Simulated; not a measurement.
# Fe4O8H4, PBE +U: a self-consistent calculation at fixed positions

Program: an electronic-structure code (development build), plane waves with its own PAW datasets. The cell is a known structure type with other elements put in, at an estimated volume. It was generated, and needn't be a real material.

## Input

Lengths are in Å, energies in eV and positions fractional. Keys for the starting density, mixing and convergence are left out.

```yaml
crystal:
  lattice:
    - [1.42061737, 2.46057963, 0.0]
    - [-1.42061737, 2.46057963, 0.0]
    - [0.0, 0.0, 17.52509878]
  atoms:
    - { symbol: Fe, position: [0.0, 0.0, 0.0], spin: 4.0 }
    - { symbol: Fe, position: [0.0, 0.0, 0.5], spin: 4.0 }
    - { symbol: Fe, position: [0.0, 0.0, 0.25], spin: -4.0 }
    - { symbol: Fe, position: [0.0, 0.0, 0.75], spin: -4.0 }
    - { symbol: O, position: [0.33333, 0.33334, 0.05385] }
    - { symbol: O, position: [0.33333, 0.33334, 0.55385] }
    - { symbol: O, position: [0.66666, 0.66667, 0.30385] }
    - { symbol: O, position: [0.66666, 0.66667, 0.80385] }
    - { symbol: O, position: [0.33333, 0.33334, 0.19615] }
    - { symbol: O, position: [0.33333, 0.33334, 0.69615] }
    - { symbol: O, position: [0.66667, 0.66667, 0.44615] }
    - { symbol: O, position: [0.66667, 0.66667, 0.94615] }
    - { symbol: H, position: [0.33333, 0.33334, 0.125] }
    - { symbol: H, position: [0.33333, 0.33334, 0.625] }
    - { symbol: H, position: [0.66666, 0.66667, 0.375] }
    - { symbol: H, position: [0.66666, 0.66667, 0.875] }
kpoints:
  mp_grid: { grid: [7, 7, 1], shift: [0.0, 0.0, 0.5] }
magnetization:
  spin_polarized: true
scf:
  occupations: { method: cold, width: 0.0147 }
hamiltonian:
  pseudopotentials: { kind: paw }
  xc: pbe
  hubbard:
    projectors: all-electron-ortho-atomic
    sites: [{ species: Fe, l: d, u_eff: 5.49 }]
basis:
  ecutwfc: 420
```

## Result

- Free energy: -22510.4938 eV per cell, -1406.9059 eV per atom (its zero depends on the PAW datasets)
- Energy extrapolated to zero smearing: -22510.4938 eV per cell
- Valence electrons: 116
- k-points at the start of the run: 8
- Spin: collinear
- Total spin moment of the cell: about 0.0 μB

Electrons near each atom are the smooth valence density's integral over a sphere (radii in Å: Fe 1.40, O 0.95, H 0.66). The spheres may overlap, only waves up to 11 Å⁻¹ are summed, and the values aren't ionic charges. The spin moments are the program's own, from other spheres that don't overlap.

| Atom | Electrons | Spin moment, μB |
|---|---|---|
| Fe 1 | 17.21 | 0.94 |
| Fe 2 | 17.21 | 0.94 |
| Fe 3 | 17.21 | -0.94 |
| Fe 4 | 17.21 | -0.94 |
| O 5 | 5.86 | -0.03 |
| O 6 | 5.86 | -0.03 |
| O 7 | 5.86 | 0.03 |
| O 8 | 5.86 | 0.03 |
| O 9 | 5.86 | 0.03 |
| O 10 | 5.86 | 0.03 |
| O 11 | 5.86 | -0.03 |
| O 12 | 5.86 | -0.03 |
| H 13 | 0.75 | 0.00 |
| H 14 | 0.75 | 0.00 |
| H 15 | 0.75 | 0.00 |
| H 16 | 0.75 | 0.00 |

Long-wave Fourier components of the smooth valence density, as the integral over the cell of the density times exp(-iG·r), in electrons:

| h k l | d, Å | Re | Im |
|---|---|---|---|
| 0 0 4 | 4.381 | 59.5 | 0.00 |
| 0 1 0 | 2.461 | 23.5 | 0.00 |
| 1 0 0 | 2.461 | 23.5 | 0.00 |
| 1 1 0 | 2.461 | 23.5 | 0.00 |
| 0 1 2 | 2.369 | -17.5 | 0.00 |
| 0 1 -2 | 2.369 | 17.5 | 0.00 |
| 1 1 2 | 2.369 | 17.5 | 0.00 |
| 1 1 -2 | 2.369 | -17.5 | 0.00 |
| 1 0 2 | 2.369 | -17.5 | 0.00 |
| 1 0 -2 | 2.369 | 17.5 | 0.00 |
| 0 0 8 | 2.191 | 13.2 | 0.00 |
| 0 1 4 | 2.145 | 33.7 | 0.00 |
| 0 1 -4 | 2.145 | 33.7 | 0.00 |
| 1 0 4 | 2.145 | 33.7 | 0.00 |

This state isn't known to be the ground state.
